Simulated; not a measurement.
# PtOs3N, r2SCAN with spin-orbit coupling: a self-consistent calculation at fixed positions

Program: an electronic-structure code (development build), plane waves with its own PAW datasets. The cell is a known structure type with other elements put in, at an estimated volume. It was generated, and needn't be a real material.

## Input

Lengths are in Å, energies in eV and positions fractional. Keys for the starting density, mixing and convergence are left out.

```yaml
crystal:
  lattice:
    - [4.006832, 0.0, 0.0]
    - [0.0, 4.006832, 0.0]
    - [0.0, 0.0, 4.006832]
  atoms:
    - { symbol: Pt, position: [0.0, 0.0, 0.0] }
    - { symbol: Os, position: [0.0, 0.5, 0.5], spin: 2, spin_axis: [0.0, 0.0, 1.0] }
    - { symbol: Os, position: [0.5, 0.0, 0.5], spin: 2, spin_axis: [0.0, 0.0, 1.0] }
    - { symbol: Os, position: [0.5, 0.5, 0.0], spin: 2, spin_axis: [0.0, 0.0, 1.0] }
    - { symbol: "N", position: [0.5, 0.5, 0.5] }
kpoints:
  mp_grid: { grid: [5, 5, 5], shift: [0.5, 0.5, 0.5] }
magnetization:
  noncollinear: true
  spin_orbit: true
scf:
  occupations: { method: fermi_dirac, width: 0.0792 }
hamiltonian:
  pseudopotentials: { kind: paw_fr }
  xc: r2scan
basis:
  ecutwfc: 500
```

## Result

- Free energy: -47012.1195 eV per cell, -9402.4239 eV per atom (its zero depends on the PAW datasets)
- Energy extrapolated to zero smearing: -47012.0760 eV per cell
- Valence electrons: 71
- k-points at the start of the run: 18
- Spin: spinor wavefunctions, with every site's spin moment under 0.01 μB

Electrons near each atom are the smooth valence density's integral over a sphere (radii in Å: Pt 1.40, Os 1.40, N 1.02). The spheres may overlap, only waves up to 11 Å⁻¹ are summed, and the values aren't ionic charges.

| Atom | Electrons |
|---|---|
| Pt 1 | 17.14 |
| Os 2 | 15.21 |
| Os 3 | 15.21 |
| Os 4 | 15.21 |
| N 5 | 5.54 |

Long-wave Fourier components of the smooth valence density, as its integral over the cell times exp(-iG·r), in electrons:

| h k l | d, Å | Re | Im |
|---|---|---|---|
| 0 0 1 | 4.007 | -1.86 | 0.00 |
| 0 1 0 | 4.007 | -1.86 | 0.00 |
| 1 0 0 | 4.007 | -1.86 | 0.00 |
| 0 1 1 | 2.833 | 4.78 | 0.00 |
| 0 1 -1 | 2.833 | 4.78 | 0.00 |
| 1 0 1 | 2.833 | 4.78 | 0.00 |
| 1 0 -1 | 2.833 | 4.78 | 0.00 |
| 1 1 0 | 2.833 | 4.78 | 0.00 |
| 1 -1 0 | 2.833 | 4.78 | 0.00 |
| 1 1 1 | 2.313 | 25.0 | 0.00 |
| 1 1 -1 | 2.313 | 25.0 | 0.00 |
| 1 -1 1 | 2.313 | 25.0 | 0.00 |
| 1 -1 -1 | 2.313 | 25.0 | 0.00 |
| 0 0 2 | 2.003 | 23.8 | 0.00 |

This state isn't known to be the ground state.
